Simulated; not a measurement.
# CsCl3Pd, a composed functional: a self-consistent calculation at fixed positions

Program: an electronic-structure code (development build), plane waves with its own PAW datasets. The cell is a known structure type with other elements put in, at an estimated volume. It was generated, and needn't be a real material.

## Input

Lengths are in Å, energies in eV and positions fractional. Keys for the starting density, mixing and convergence are left out.

```yaml
crystal:
  lattice:
    - [4.67444236, 0.0, 0.0]
    - [0.0, 4.67444236, 0.0]
    - [0.0, 0.0, 4.67444236]
  atoms:
    - { symbol: Cs, position: [0.5, 0.5, 0.5] }
    - { symbol: Cl, position: [0.5, 0.0, 0.0] }
    - { symbol: Cl, position: [0.0, 0.5, 0.0] }
    - { symbol: Cl, position: [0.0, 0.0, 0.5] }
    - { symbol: Pd, position: [0.0, 0.0, 0.0] }
kpoints:
  mp_grid: { grid: [4, 4, 4], shift: [0.5, 0.5, 0.5] }
magnetization:
  spin_polarized: false
scf:
  occupations: { method: fermi_dirac }
  lower_state_search: "off"
hamiltonian:
  pseudopotentials: { kind: paw }
  xc: { exchange: b88, correlation: lda }
basis:
  ecutwfc: 420
```

## Result

- Free energy: -16107.2974 eV per cell, -3221.4595 eV per atom (its zero depends on the PAW datasets)
- Energy extrapolated to zero smearing: -16107.2934 eV per cell
- Valence electrons: 48
- k-points at the start of the run: 4
- Spin: not polarised

Electrons near each atom are the smooth valence density's integral over a sphere (radii in Å: Cs 1.40, Cl 1.28, Pd 1.40). The spheres may overlap, only waves up to 11 Å⁻¹ are summed, and the values aren't ionic charges.

| Atom | Electrons |
|---|---|
| Cs 1 | 6.79 |
| Cl 2 | 6.43 |
| Cl 3 | 6.43 |
| Cl 4 | 6.43 |
| Pd 5 | 17.61 |

Long-wave Fourier components of the smooth valence density, as its integral over the cell times exp(-iG·r), in electrons:

| h k l | d, Å | Re | Im |
|---|---|---|---|
| 0 0 1 | 4.674 | 14.5 | 0.00 |
| 0 1 0 | 4.674 | 14.5 | 0.00 |
| 1 0 0 | 4.674 | 14.5 | 0.00 |
| 0 1 1 | 3.305 | 12.0 | 0.00 |
| 0 1 -1 | 3.305 | 12.0 | 0.00 |
| 1 0 1 | 3.305 | 12.0 | 0.00 |
| 1 0 -1 | 3.305 | 12.0 | 0.00 |
| 1 1 0 | 3.305 | 12.0 | 0.00 |
| 1 -1 0 | 3.305 | 12.0 | 0.00 |
| 1 1 1 | 2.699 | -0.78 | 0.00 |
| 1 1 -1 | 2.699 | -0.78 | 0.00 |
| 1 -1 1 | 2.699 | -0.78 | 0.00 |
| 1 -1 -1 | 2.699 | -0.78 | 0.00 |
| 0 0 2 | 2.337 | 17.4 | 0.00 |

This state isn't known to be the ground state.
